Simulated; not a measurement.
# S4Sn2, r2SCAN: a self-consistent calculation at fixed positions

Program: an electronic-structure code (development build), plane waves with its own PAW datasets. The cell is a slab in vacuum. It was generated, and needn't be a real material.

## Input

Lengths are in Å, energies in eV and positions fractional. Keys for the starting density, mixing and convergence are left out.

```yaml
crystal:
  lattice:
    - [8.15097, 0.0, 0.0]
    - [-0.012723, 3.996293, 0.0]
    - [0.0, 0.0, 19.11944611]
  atoms:
    - { symbol: S, position: [0.002699, 0.970669, 0.44724328] }
    - { symbol: S, position: [0.006157, 0.503393, 0.55542645] }
    - { symbol: S, position: [0.628517, 0.482565, 0.45213147] }
    - { symbol: S, position: [0.39114, 0.012817, 0.55324112] }
    - { symbol: Sn, position: [0.274244, 0.492727, 0.44457355] }
    - { symbol: Sn, position: [0.736239, 0.008481, 0.55339569] }
kpoints:
  mp_grid: { grid: [3, 5, 1], shift: [0.5, 0.5, 0.0] }
magnetization:
  spin_polarized: false
scf:
  occupations: { method: gaussian, width: 0.0162 }
  lower_state_search: "off"
hamiltonian:
  pseudopotentials: { kind: paw }
  xc: r2scan
efield:
  axis: 3
  dipole_correction: true
basis:
  ecutwfc: 500
```

## Result

- Free energy: -15696.9786 eV per cell, -2616.1631 eV per atom (its zero depends on the PAW datasets)
- Energy extrapolated to zero smearing: -15696.9771 eV per cell
- Valence electrons: 52
- k-points at the start of the run: 8
- Spin: not polarised

Electrons near each atom are the smooth valence density's integral over a sphere (radii in Å: S 1.32, Sn 1.40). The spheres may overlap, only waves up to 11 Å⁻¹ are summed, and the values aren't ionic charges.

| Atom | Electrons |
|---|---|
| S 1 | 4.96 |
| S 2 | 4.93 |
| S 3 | 5.03 |
| S 4 | 5.01 |
| Sn 5 | 11.88 |
| Sn 6 | 11.90 |

Long-wave Fourier components of the smooth valence density, as its integral over the cell times exp(-iG·r), in electrons:

| h k l | d, Å | Re | Im |
|---|---|---|---|
| 0 0 1 | 19.119 | -48.2 | 0.12 |
| 0 0 2 | 9.560 | 37.7 | -0.19 |
| 1 0 0 | 8.151 | -0.23 | 0.29 |
| 1 0 1 | 7.498 | -5.54 | -0.27 |
| 1 0 -1 | 7.498 | 6.12 | -0.46 |
| 0 0 3 | 6.373 | -23.5 | 0.19 |
| 1 0 2 | 6.202 | 10.2 | 0.38 |
| 1 0 -2 | 6.202 | -11.0 | 0.74 |
| 1 0 3 | 5.021 | -13.0 | -0.54 |
| 1 0 -3 | 5.021 | 14.1 | -1.03 |
| 0 0 4 | 4.780 | 8.72 | -0.12 |
| 1 0 4 | 4.123 | 13.9 | 0.66 |
| 1 0 -4 | 4.123 | -15.0 | 1.22 |
| 2 0 0 | 4.075 | -11.2 | 0.80 |

This state isn't known to be the ground state.
